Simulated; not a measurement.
# Li2Rh2Sn8, PBE: a self-consistent calculation at fixed positions

Program: an electronic-structure code (development build), plane waves with its own PAW datasets. The cell is strained, with displaced atoms. It was generated, and needn't be a real material.

## Input

Lengths are in Å, energies in eV and positions fractional. Keys for the starting density, mixing and convergence are left out.

```yaml
crystal:
  lattice:
    - [-0.126502, 6.648692, -0.034315]
    - [6.560735, -0.126502, -0.018891]
    - [3.233411, 3.290694, -5.768238]
  atoms:
    - { symbol: Li, position: [0.030839, 0.017354, 0.991069] }
    - { symbol: Li, position: [0.477598, 0.530826, 0.993784] }
    - { symbol: Rh, position: [0.281816, 0.2553, 0.471629] }
    - { symbol: Rh, position: [0.724618, 0.757321, 0.547534] }
    - { symbol: Sn, position: [0.71146, 0.517543, 0.284582] }
    - { symbol: Sn, position: [0.523267, 0.035456, 0.245082] }
    - { symbol: Sn, position: [0.024671, 0.223979, 0.246278] }
    - { symbol: Sn, position: [0.217267, 0.712109, 0.2775] }
    - { symbol: Sn, position: [0.802753, 0.296698, 0.718254] }
    - { symbol: Sn, position: [0.977631, 0.805947, 0.7449] }
    - { symbol: Sn, position: [0.459616, 0.947357, 0.75808] }
    - { symbol: Sn, position: [0.272252, 0.456249, 0.757196] }
kpoints:
  mp_grid: { grid: [3, 3, 3], shift: [0.0, 0.0, 0.5] }
magnetization:
  spin_polarized: false
scf:
  occupations: { method: fermi_dirac }
  lower_state_search: "off"
hamiltonian:
  pseudopotentials: { kind: paw }
  xc: pbe
basis:
  ecutwfc: 420
```

## Result

- Free energy: -61411.6175 eV per cell, -5117.6348 eV per atom (its zero depends on the PAW datasets)
- Energy extrapolated to zero smearing: -61411.5414 eV per cell
- Valence electrons: 152
- k-points at the start of the run: 14
- Spin: not polarised

Electrons near each atom are the smooth valence density's integral over a sphere (radii in Å: Li 1.40, Rh 1.40, Sn 1.40). The spheres may overlap, only waves up to 11 Å⁻¹ are summed, and the values aren't ionic charges.

| Atom | Electrons |
|---|---|
| Li 1 | 2.89 |
| Li 2 | 3.02 |
| Rh 3 | 16.28 |
| Rh 4 | 16.27 |
| Sn 5 | 12.26 |
| Sn 6 | 12.27 |
| Sn 7 | 12.29 |
| Sn 8 | 12.29 |
| Sn 9 | 12.22 |
| Sn 10 | 12.25 |
| Sn 11 | 12.34 |
| Sn 12 | 12.29 |

Long-wave Fourier components of the smooth valence density, as its integral over the cell times exp(-iG·r), in electrons:

| h k l | d, Å | Re | Im |
|---|---|---|---|
| 1 0 1 | 5.777 | -1.66 | -1.28 |
| 0 0 1 | 5.741 | -29.4 | 2.19 |
| 1 0 0 | 5.725 | -3.36 | -2.74 |
| 0 1 1 | 5.709 | -5.52 | 1.59 |
| 0 1 0 | 5.679 | -0.41 | -0.85 |
| 1 -1 0 | 4.759 | 5.26 | 2.39 |
| 1 1 1 | 4.580 | 5.58 | -2.08 |
| 1 -1 1 | 3.670 | -20.1 | 6.59 |
| 1 -1 -1 | 3.659 | -14.8 | -1.02 |
| 1 1 2 | 3.601 | -18.8 | 6.25 |
| 1 1 0 | 3.561 | -18.5 | -2.71 |
| 1 0 2 | 3.332 | 9.11 | -1.93 |
| 2 0 1 | 3.322 | 4.18 | -2.19 |
| 0 1 2 | 3.314 | 3.43 | -4.88 |

This state isn't known to be the ground state.
